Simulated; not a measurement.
# Sn4Zn4Ba2, PBE with spin-orbit coupling: a self-consistent calculation at fixed positions

Program: an electronic-structure code (development build), plane waves with its own PAW datasets. The cell is strained, with displaced atoms. It was generated, and needn't be a real material.

## Input

Lengths are in Å, energies in eV and positions fractional. Keys for the starting density, mixing and convergence are left out.

```yaml
crystal:
  lattice:
    - [4.512504, 0.020974, 0.025286]
    - [0.020974, 4.721399, 0.00966]
    - [0.061085, 0.023337, 11.210131]
  atoms:
    - { symbol: Sn, position: [0.976077, 0.510003, 0.855591] }
    - { symbol: Sn, position: [0.503092, 0.012865, 0.14391] }
    - { symbol: Zn, position: [0.026181, 0.518854, 0.621916] }
    - { symbol: Zn, position: [0.463335, 0.059832, 0.408812] }
    - { symbol: Ba, position: [0.928526, 0.4778, 0.255655] }
    - { symbol: Ba, position: [0.578465, 0.975875, 0.746528] }
    - { symbol: Sn, position: [0.955287, 0.066104, 0.520264] }
    - { symbol: Sn, position: [0.564926, 0.565112, 0.505958] }
    - { symbol: Zn, position: [0.017768, 0.061651, 0.97689] }
    - { symbol: Zn, position: [0.487603, 0.610961, 0.001699] }
kpoints:
  mp_grid: { grid: [4, 4, 2], shift: [0.0, 0.0, 0.0] }
magnetization:
  noncollinear: true
  spin_orbit: true
scf:
  occupations: { method: fermi_dirac }
hamiltonian:
  pseudopotentials: { kind: paw_fr }
  xc: pbe
basis:
  ecutwfc: 420
```

## Result

- Free energy: -49291.5380 eV per cell, -4929.1538 eV per atom (its zero depends on the PAW datasets)
- Energy extrapolated to zero smearing: -49291.4951 eV per cell
- Valence electrons: 124
- k-points at the start of the run: 20
- Spin: spinor wavefunctions, with every site's spin moment under 0.01 μB

Electrons near each atom are the smooth valence density's integral over a sphere (radii in Å: Sn 1.40, Zn 1.40, Ba 1.40). The spheres may overlap, only waves up to 11 Å⁻¹ are summed, and the values aren't ionic charges.

| Atom | Electrons |
|---|---|
| Sn 1 | 12.45 |
| Sn 2 | 12.35 |
| Zn 3 | 11.60 |
| Zn 4 | 11.47 |
| Ba 5 | 7.43 |
| Ba 6 | 7.49 |
| Sn 7 | 12.56 |
| Sn 8 | 12.52 |
| Zn 9 | 11.20 |
| Zn 10 | 11.23 |

Long-wave Fourier components of the smooth valence density, as its integral over the cell times exp(-iG·r), in electrons:

| h k l | d, Å | Re | Im |
|---|---|---|---|
| 0 0 1 | 11.210 | -5.61 | 5.55 |
| 0 0 2 | 5.605 | 28.9 | -1.79 |
| 0 1 0 | 4.721 | 0.96 | -0.04 |
| 1 0 0 | 4.512 | 0.52 | 8.61 |
| 0 1 1 | 4.357 | -3.68 | -10.1 |
| 0 1 -1 | 4.345 | 5.72 | 19.7 |
| 1 0 1 | 4.202 | -1.39 | 16.0 |
| 1 0 -1 | 4.170 | 2.14 | -25.5 |
| 0 0 3 | 3.736 | -9.79 | 5.92 |
| 0 1 2 | 3.618 | 7.49 | 0.51 |
| 0 1 -2 | 3.604 | 0.68 | 1.98 |
| 1 0 2 | 3.534 | -3.31 | 1.56 |
| 1 0 -2 | 3.496 | -4.07 | -3.30 |
| 1 1 0 | 3.277 | -12.0 | -14.0 |

This state isn't known to be the ground state.
